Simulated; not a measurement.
# Lu2Si2Al, PBE: a self-consistent calculation at fixed positions

Program: an electronic-structure code (development build), plane waves with its own PAW datasets. The cell is strained, with displaced atoms. It was generated, and needn't be a real material.

## Input

Lengths are in Å, energies in eV and positions fractional. Keys for the starting density, mixing and convergence are left out.

```yaml
crystal:
  lattice:
    - [0.028452, -0.021653, 3.97875]
    - [4.224497, -2.818782, 2.034621]
    - [4.179225, 2.793781, -1.974772]
  atoms:
    - { symbol: Lu, position: [0.521571, 0.691471, 0.724749] }
    - { symbol: Lu, position: [0.535133, 0.302193, 0.293788] }
    - { symbol: Si, position: [0.802233, 0.709264, 0.283462] }
    - { symbol: Si, position: [0.237328, 0.27033, 0.724403] }
    - { symbol: Al, position: [0.994505, 0.987893, 0.991012] }
kpoints:
  mp_grid: { grid: [6, 4, 4], shift: [0.5, 0.0, 0.0] }
magnetization:
  spin_polarized: false
scf:
  occupations: { method: fermi_dirac, width: 0.0272 }
  lower_state_search: "off"
hamiltonian:
  pseudopotentials: { kind: paw }
  xc: pbe
basis:
  ecutwfc: 420
```

## Result

- Free energy: -31277.1642 eV per cell, -6255.4328 eV per atom (its zero depends on the PAW datasets)
- Energy extrapolated to zero smearing: -31277.1615 eV per cell
- Valence electrons: 61
- k-points at the start of the run: 48
- Spin: not polarised

Electrons near each atom are the smooth valence density's integral over a sphere (radii in Å: Lu 1.40, Si 1.40, Al 1.40). The spheres may overlap, only waves up to 11 Å⁻¹ are summed, and the values aren't ionic charges.

| Atom | Electrons |
|---|---|
| Lu 1 | 22.98 |
| Lu 2 | 22.99 |
| Si 3 | 3.58 |
| Si 4 | 3.59 |
| Al 5 | 2.30 |

Long-wave Fourier components of the smooth valence density, as its integral over the cell times exp(-iG·r), in electrons:

| h k l | d, Å | Re | Im |
|---|---|---|---|
| 0 1 0 | 4.667 | -13.7 | -0.21 |
| 0 0 1 | 4.642 | -8.32 | 0.65 |
| 0 1 1 | 4.202 | -28.5 | 1.67 |
| 1 1 0 | 3.616 | 11.8 | -1.95 |
| 1 0 -1 | 3.576 | 4.10 | -0.46 |
| 1 1 -1 | 3.258 | -34.1 | 3.58 |
| 1 0 0 | 3.225 | -33.9 | 6.32 |
| 0 1 -1 | 2.795 | 31.2 | 2.39 |
| 1 2 0 | 2.594 | 23.3 | -3.13 |
| 1 1 1 | 2.568 | 25.2 | -5.44 |
| 1 0 -2 | 2.556 | 28.9 | -1.77 |
| 1 -1 -1 | 2.548 | 26.9 | -3.76 |
| 0 2 1 | 2.510 | 24.0 | -0.45 |
| 0 1 2 | 2.498 | 21.2 | -2.03 |

This state isn't known to be the ground state.
